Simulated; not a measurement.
# Ag4Li8Pb4, r2SCAN: a self-consistent calculation at fixed positions

Program: an electronic-structure code (development build), plane waves with its own PAW datasets. The cell is a slab in vacuum. It was generated, and needn't be a real material.

## Input

Lengths are in Å, energies in eV and positions fractional. Keys for the starting density, mixing and convergence are left out.

```yaml
crystal:
  lattice:
    - [4.629028, 0.0, 0.0]
    - [2.364064, -3.959012, 0.0]
    - [0.0, 0.0, 31.79661472]
  atoms:
    - { symbol: Ag, position: [0.99277, 0.992751, 0.33184915] }
    - { symbol: Ag, position: [0.26301, 0.385227, 0.45686762] }
    - { symbol: Ag, position: [0.562309, 0.719252, 0.58340176] }
    - { symbol: Ag, position: [0.969614, 0.023159, 0.70646722] }
    - { symbol: Li, position: [0.279294, 0.298166, 0.26732406] }
    - { symbol: Li, position: [0.587594, 0.634949, 0.39112971] }
    - { symbol: Li, position: [0.920767, 0.037741, 0.51594384] }
    - { symbol: Li, position: [0.218481, 0.399315, 0.63633595] }
    - { symbol: Pb, position: [0.214498, 0.341615, 0.36373756] }
    - { symbol: Pb, position: [0.699204, 0.562318, 0.48386652] }
    - { symbol: Pb, position: [0.963566, 0.022498, 0.60538986] }
    - { symbol: Pb, position: [0.205379, 0.322973, 0.73267595] }
    - { symbol: Li, position: [0.665358, 0.622752, 0.30201739] }
    - { symbol: Li, position: [0.954722, 0.984276, 0.42130179] }
    - { symbol: Li, position: [0.307224, 0.301273, 0.55697105] }
    - { symbol: Li, position: [0.642832, 0.598712, 0.66448445] }
kpoints:
  mp_grid: { grid: [5, 5, 1], shift: [0.5, 0.0, 0.0] }
magnetization:
  spin_polarized: false
scf:
  occupations: { method: cold, width: 0.0222 }
  lower_state_search: "off"
hamiltonian:
  pseudopotentials: { kind: paw }
  xc: r2scan
efield:
  axis: 3
  dipole_correction: true
basis:
  ecutwfc: 500
```

## Result

- Free energy: -79738.8017 eV per cell, -4983.6751 eV per atom (its zero depends on the PAW datasets)
- Energy extrapolated to zero smearing: -79738.8013 eV per cell
- Valence electrons: 156
- k-points at the start of the run: 13
- Spin: not polarised

Electrons near each atom are the smooth valence density's integral over a sphere (radii in Å: Ag 1.40, Li 1.40, Pb 1.40). The spheres may overlap, only waves up to 11 Å⁻¹ are summed, and the values aren't ionic charges.

| Atom | Electrons |
|---|---|
| Ag 1 | 18.18 |
| Ag 2 | 18.26 |
| Ag 3 | 18.27 |
| Ag 4 | 18.27 |
| Li 5 | 2.34 |
| Li 6 | 2.75 |
| Li 7 | 2.86 |
| Li 8 | 2.76 |
| Pb 9 | 12.24 |
| Pb 10 | 12.28 |
| Pb 11 | 12.29 |
| Pb 12 | 12.16 |
| Li 13 | 2.60 |
| Li 14 | 2.66 |
| Li 15 | 2.73 |
| Li 16 | 2.69 |

Long-wave Fourier components of the smooth valence density, as the integral over the cell of the density times exp(-iG·r), in electrons:

| h k l | d, Å | Re | Im |
|---|---|---|---|
| 0 0 1 | 31.797 | -99.9 | 13.7 |
| 0 0 2 | 15.898 | 1.50 | -0.38 |
| 0 0 3 | 10.599 | 32.7 | -14.6 |
| 0 0 4 | 7.949 | -2.69 | 0.19 |
| 0 0 5 | 6.359 | -15.9 | 19.2 |
| 0 0 6 | 5.299 | -2.91 | -0.05 |
| 0 0 7 | 4.542 | 18.4 | -46.3 |
| 1 1 0 | 4.018 | 7.59 | -5.62 |
| 1 1 1 | 3.986 | 7.37 | 11.9 |
| 1 1 -1 | 3.986 | -10.0 | 1.32 |
| 0 0 8 | 3.975 | -6.87 | 66.0 |
| 1 0 0 | 3.974 | 24.7 | -12.7 |
| 0 1 0 | 3.959 | 3.42 | -12.1 |
| 1 0 1 | 3.944 | -10.8 | 6.44 |

This state isn't known to be the ground state.
